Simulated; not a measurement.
# Ta3In3La3, r2SCAN: a self-consistent calculation at fixed positions

Program: an electronic-structure code (development build), plane waves with its own PAW datasets. The cell is a known structure type with other elements put in, at an estimated volume. It was generated, and needn't be a real material.

## Input

Lengths are in Å, energies in eV and positions fractional. Keys for the starting density, mixing and convergence are left out.

```yaml
crystal:
  lattice:
    - [7.761979, 0.0, 0.0]
    - [-3.880989, 6.722072, 0.0]
    - [0.0, 0.0, 4.334533]
  atoms:
    - { symbol: Ta, position: [0.0, 0.0, 0.5] }
    - { symbol: In, position: [0.245, 0.0, 0.0] }
    - { symbol: In, position: [0.755, 0.755, 0.0] }
    - { symbol: In, position: [0.0, 0.245, 0.0] }
    - { symbol: Ta, position: [0.3333, 0.6667, 0.0] }
    - { symbol: Ta, position: [0.6667, 0.3333, 0.0] }
    - { symbol: La, position: [0.585, 0.0, 0.5] }
    - { symbol: La, position: [0.415, 0.415, 0.5] }
    - { symbol: La, position: [0.0, 0.585, 0.5] }
kpoints:
  mp_grid: { grid: [3, 3, 4], shift: [0.0, 0.0, 0.5] }
magnetization:
  spin_polarized: false
scf:
  occupations: { method: gaussian, width: 0.1056 }
  lower_state_search: "off"
hamiltonian:
  pseudopotentials: { kind: paw }
  xc: r2scan
basis:
  ecutwfc: 500
```

## Result

- Free energy: -65458.7295 eV per cell, -7273.1922 eV per atom (its zero depends on the PAW datasets)
- Energy extrapolated to zero smearing: -65458.7005 eV per cell
- Valence electrons: 111
- k-points at the start of the run: 8
- Spin: not polarised

Electrons near each atom are the smooth valence density's integral over a sphere (radii in Å: Ta 1.40, In 1.40, La 1.40). The spheres may overlap, only waves up to 11 Å⁻¹ are summed, and the values aren't ionic charges.

| Atom | Electrons |
|---|---|
| Ta 1 | 11.17 |
| In 2 | 11.67 |
| In 3 | 11.67 |
| In 4 | 11.67 |
| Ta 5 | 11.12 |
| Ta 6 | 11.12 |
| La 7 | 8.33 |
| La 8 | 8.33 |
| La 9 | 8.33 |

Long-wave Fourier components of the smooth valence density, as its integral over the cell times exp(-iG·r), in electrons:

| h k l | d, Å | Re | Im |
|---|---|---|---|
| 0 1 0 | 6.722 | 5.85 | 0.00 |
| 1 0 0 | 6.722 | 5.85 | 0.00 |
| 1 -1 0 | 6.722 | 5.84 | 0.00 |
| 0 0 1 | 4.335 | 19.0 | 0.00 |
| 1 1 0 | 3.881 | 9.59 | -6.95 |
| 2 -1 0 | 3.881 | 9.59 | 6.95 |
| 1 -2 0 | 3.881 | 9.59 | -6.95 |
| 1 0 1 | 3.643 | -2.71 | 0.00 |
| 1 0 -1 | 3.643 | -2.71 | 0.00 |
| 0 1 1 | 3.643 | -2.71 | 0.00 |
| 0 1 -1 | 3.643 | -2.71 | 0.00 |
| 1 -1 1 | 3.643 | -2.71 | 0.00 |
| 1 -1 -1 | 3.643 | -2.71 | 0.00 |
| 0 2 0 | 3.361 | 0.99 | 0.00 |

This state isn't known to be the ground state.
